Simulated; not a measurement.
# Te6Rb2Hf2Ag2, a composed functional: a self-consistent calculation at fixed positions

Program: an electronic-structure code (development build), plane waves with its own PAW datasets. The cell is strained, with displaced atoms. It was generated, and needn't be a real material.

## Input

Lengths are in Å, energies in eV and positions fractional. Keys for the starting density, mixing and convergence are left out.

```yaml
crystal:
  lattice:
    - [8.766927, -0.054196, 0.056591]
    - [-0.0254, 4.174696, 0.041077]
    - [-3.814985, 0.122516, 9.993583]
  atoms:
    - { symbol: Te, position: [0.066427, 0.738753, 0.851929] }
    - { symbol: Te, position: [0.898145, 0.234213, 0.159127] }
    - { symbol: Rb, position: [0.75035, 0.251524, 0.704133] }
    - { symbol: Rb, position: [0.249831, 0.743711, 0.276356] }
    - { symbol: Te, position: [0.465249, 0.188356, 0.120699] }
    - { symbol: Te, position: [0.577527, 0.76716, 0.869749] }
    - { symbol: Hf, position: [0.705319, 0.751047, 0.175771] }
    - { symbol: Hf, position: [0.294783, 0.221207, 0.830382] }
    - { symbol: Te, position: [0.744632, 0.740261, 0.442024] }
    - { symbol: Te, position: [0.293791, 0.210271, 0.587157] }
    - { symbol: Ag, position: [0.064658, 0.727544, 0.583602] }
    - { symbol: Ag, position: [0.937431, 0.223686, 0.421621] }
kpoints:
  mp_grid: { grid: [3, 4, 2], shift: [0.5, 0.5, 0.0] }
magnetization:
  spin_polarized: false
scf:
  occupations: { method: gaussian, width: 0.1084 }
  lower_state_search: "off"
hamiltonian:
  pseudopotentials: { kind: paw }
  xc: { exchange: r2scan, correlation: pbesol }
basis:
  ecutwfc: 500
```

## Result

- Free energy: -95320.6428 eV per cell, -7943.3869 eV per atom (its zero depends on the PAW datasets)
- Energy extrapolated to zero smearing: -95320.6428 eV per cell
- Valence electrons: 204
- k-points at the start of the run: 12
- Spin: not polarised

Electrons near each atom are the smooth valence density's integral over a sphere (radii in Å: Te 1.40, Rb 1.40, Hf 1.40, Ag 1.40). The spheres may overlap, only waves up to 11 Å⁻¹ are summed, and the values aren't ionic charges.

| Atom | Electrons |
|---|---|
| Te 1 | 14.22 |
| Te 2 | 14.37 |
| Rb 3 | 7.52 |
| Rb 4 | 7.48 |
| Te 5 | 14.33 |
| Te 6 | 14.20 |
| Hf 7 | 23.95 |
| Hf 8 | 23.78 |
| Te 9 | 14.34 |
| Te 10 | 14.28 |
| Ag 11 | 18.19 |
| Ag 12 | 18.23 |

Long-wave Fourier components of the smooth valence density, as its integral over the cell times exp(-iG·r), in electrons:

| h k l | d, Å | Re | Im |
|---|---|---|---|
| 0 0 1 | 10.017 | -0.79 | 2.43 |
| 1 0 0 | 8.211 | 12.8 | 6.95 |
| 1 0 -1 | 7.838 | -85.9 | 0.40 |
| 1 0 1 | 5.478 | 13.7 | 0.16 |
| 1 0 -2 | 5.153 | -0.14 | -4.02 |
| 0 0 2 | 5.008 | -12.9 | -3.34 |
| 2 0 -1 | 4.375 | -8.30 | -7.09 |
| 0 1 0 | 4.174 | 12.3 | 1.59 |
| 2 0 0 | 4.105 | -18.0 | 2.85 |
| 2 0 -2 | 3.919 | 20.2 | 0.07 |
| 0 1 1 | 3.880 | 10.7 | -1.10 |
| 0 1 -1 | 3.826 | -2.91 | 0.85 |
| 1 0 2 | 3.733 | 23.7 | 5.45 |
| 1 -1 0 | 3.728 | 27.0 | -8.06 |

This state isn't known to be the ground state.
